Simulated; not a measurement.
# Cr2F10Ca2, r2SCAN: a self-consistent calculation at fixed positions

Program: an electronic-structure code (development build), plane waves with its own PAW datasets. The cell is strained, with displaced atoms. It was generated, and needn't be a real material.

## Input

Lengths are in Å, energies in eV and positions fractional. Keys for the starting density, mixing and convergence are left out.

```yaml
crystal:
  lattice:
    - [4.520321, 3.340263, -0.018753]
    - [4.534531, -3.360034, -0.010495]
    - [3.324712, 0.001438, -6.790459]
  atoms:
    - { symbol: Cr, position: [0.997238, 0.008103, 0.992637] }
    - { symbol: Cr, position: [0.003233, 0.957102, 0.511279] }
    - { symbol: F, position: [0.739607, 0.817601, 0.124652] }
    - { symbol: F, position: [0.217884, 0.256435, 0.377843] }
    - { symbol: F, position: [0.256587, 0.202427, 0.881668] }
    - { symbol: F, position: [0.8017, 0.77746, 0.605325] }
    - { symbol: Ca, position: [0.532784, 0.461873, 0.753775] }
    - { symbol: Ca, position: [0.455671, 0.529865, 0.243926] }
    - { symbol: F, position: [0.680789, 0.299007, 0.034494] }
    - { symbol: F, position: [0.66872, 0.295545, 0.465937] }
    - { symbol: F, position: [0.304901, 0.718488, 0.983645] }
    - { symbol: F, position: [0.28442, 0.742819, 0.519443] }
    - { symbol: F, position: [0.95865, 0.065629, 0.744484] }
    - { symbol: F, position: [0.083563, 0.906026, 0.259359] }
kpoints:
  mp_grid: { grid: [4, 4, 3], shift: [0.0, 0.5, 0.0] }
magnetization:
  spin_polarized: false
scf:
  occupations: { method: cold, width: 0.013 }
  lower_state_search: "off"
hamiltonian:
  pseudopotentials: { kind: paw }
  xc: r2scan
basis:
  ecutwfc: 500
```

## Result

- Free energy: -18518.8010 eV per cell, -1322.7715 eV per atom (its zero depends on the PAW datasets)
- Energy extrapolated to zero smearing: -18518.8010 eV per cell
- Valence electrons: 118
- k-points at the start of the run: 24
- Spin: not polarised

Electrons near each atom are the smooth valence density's integral over a sphere (radii in Å: Cr 1.40, F 0.96, Ca 1.40). The spheres may overlap, only waves up to 11 Å⁻¹ are summed, and the values aren't ionic charges.

| Atom | Electrons |
|---|---|
| Cr 1 | 14.13 |
| Cr 2 | 15.72 |
| F 3 | 6.75 |
| F 4 | 6.74 |
| F 5 | 6.77 |
| F 6 | 6.93 |
| Ca 7 | 8.38 |
| Ca 8 | 8.65 |
| F 9 | 6.76 |
| F 10 | 6.73 |
| F 11 | 6.76 |
| F 12 | 6.83 |
| F 13 | 6.79 |
| F 14 | 6.77 |

Long-wave Fourier components of the smooth valence density, as its integral over the cell times exp(-iG·r), in electrons:

| h k l | d, Å | Re | Im |
|---|---|---|---|
| 0 0 1 | 6.780 | -0.43 | -0.90 |
| 0 1 0 | 5.181 | 19.4 | 2.94 |
| 1 0 0 | 5.155 | 13.4 | -3.41 |
| 0 1 1 | 4.820 | 5.98 | -1.37 |
| 1 0 1 | 4.812 | -8.19 | 3.76 |
| 1 1 1 | 4.460 | 2.97 | -3.81 |
| 1 1 0 | 4.060 | 48.2 | 5.41 |
| 0 1 -1 | 3.652 | -3.57 | -6.60 |
| 1 0 -1 | 3.638 | -0.78 | -2.48 |
| 1 1 2 | 3.463 | 22.6 | 0.79 |
| 0 0 2 | 3.390 | 19.8 | -0.33 |
| 1 -1 0 | 3.350 | 40.2 | -5.94 |
| 1 0 2 | 3.292 | 35.3 | 0.25 |
| 0 1 2 | 3.291 | 38.7 | 1.19 |

This state isn't known to be the ground state.
